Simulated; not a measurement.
# KLi2, r2SCAN: a self-consistent calculation at fixed positions

Program: an electronic-structure code (development build), plane waves with its own PAW datasets. The cell is a known structure type with other elements put in, then strained and with its atoms displaced. It was generated, and needn't be a real material.

## Input

Lengths are in Å, energies in eV and positions fractional. Keys for the starting density, mixing and convergence are left out.

```yaml
crystal:
  lattice:
    - [0.032401, 3.215104, 3.193163]
    - [3.207621, 0.00892, 3.216644]
    - [3.232425, 3.263389, -0.015884]
  atoms:
    - { symbol: K, position: [0.002336, 0.003092, 0.998253] }
    - { symbol: Li, position: [0.25352, 0.248966, 0.245975] }
    - { symbol: Li, position: [0.744898, 0.755401, 0.743972] }
kpoints:
  mp_grid: { grid: [5, 5, 5], shift: [0.0, 0.0, 0.0] }
magnetization:
  spin_polarized: false
scf:
  occupations: { method: gaussian, width: 0.0216 }
  lower_state_search: "off"
hamiltonian:
  pseudopotentials: { kind: paw }
  xc: r2scan
basis:
  ecutwfc: 500
```

## Result

- Free energy: -1949.9092 eV per cell, -649.9697 eV per atom (its zero depends on the PAW datasets)
- Energy extrapolated to zero smearing: -1949.9089 eV per cell
- Valence electrons: 15
- k-points at the start of the run: 63
- Spin: not polarised

Electrons near each atom are the smooth valence density's integral over a sphere (radii in Å: K 1.40, Li 1.40). The spheres may overlap, only waves up to 11 Å⁻¹ are summed, and the values aren't ionic charges.

| Atom | Electrons |
|---|---|
| K 1 | 7.98 |
| Li 2 | 2.55 |
| Li 3 | 2.55 |

Long-wave Fourier components of the smooth valence density, as its integral over the cell times exp(-iG·r), in electrons:

| h k l | d, Å | Re | Im |
|---|---|---|---|
| 0 0 1 | 3.749 | 5.75 | 0.06 |
| 1 1 1 | 3.724 | 5.80 | -0.13 |
| 0 1 0 | 3.711 | 5.81 | -0.11 |
| 1 0 0 | 3.675 | 5.58 | -0.08 |
| 1 0 1 | 3.234 | 1.69 | -0.15 |
| 1 1 0 | 3.213 | 1.68 | -0.15 |
| 0 1 1 | 3.203 | 1.68 | -0.11 |
| 1 1 2 | 2.296 | 6.86 | 0.12 |
| 0 1 -1 | 2.293 | 6.86 | -0.26 |
| 1 2 1 | 2.271 | 6.80 | -0.13 |
| 1 0 -1 | 2.266 | 6.78 | -0.18 |
| 2 1 1 | 2.265 | 6.78 | -0.05 |
| 1 -1 0 | 2.256 | 6.76 | 0.08 |
| 1 0 2 | 1.963 | 2.98 | 0.03 |

This state isn't known to be the ground state.
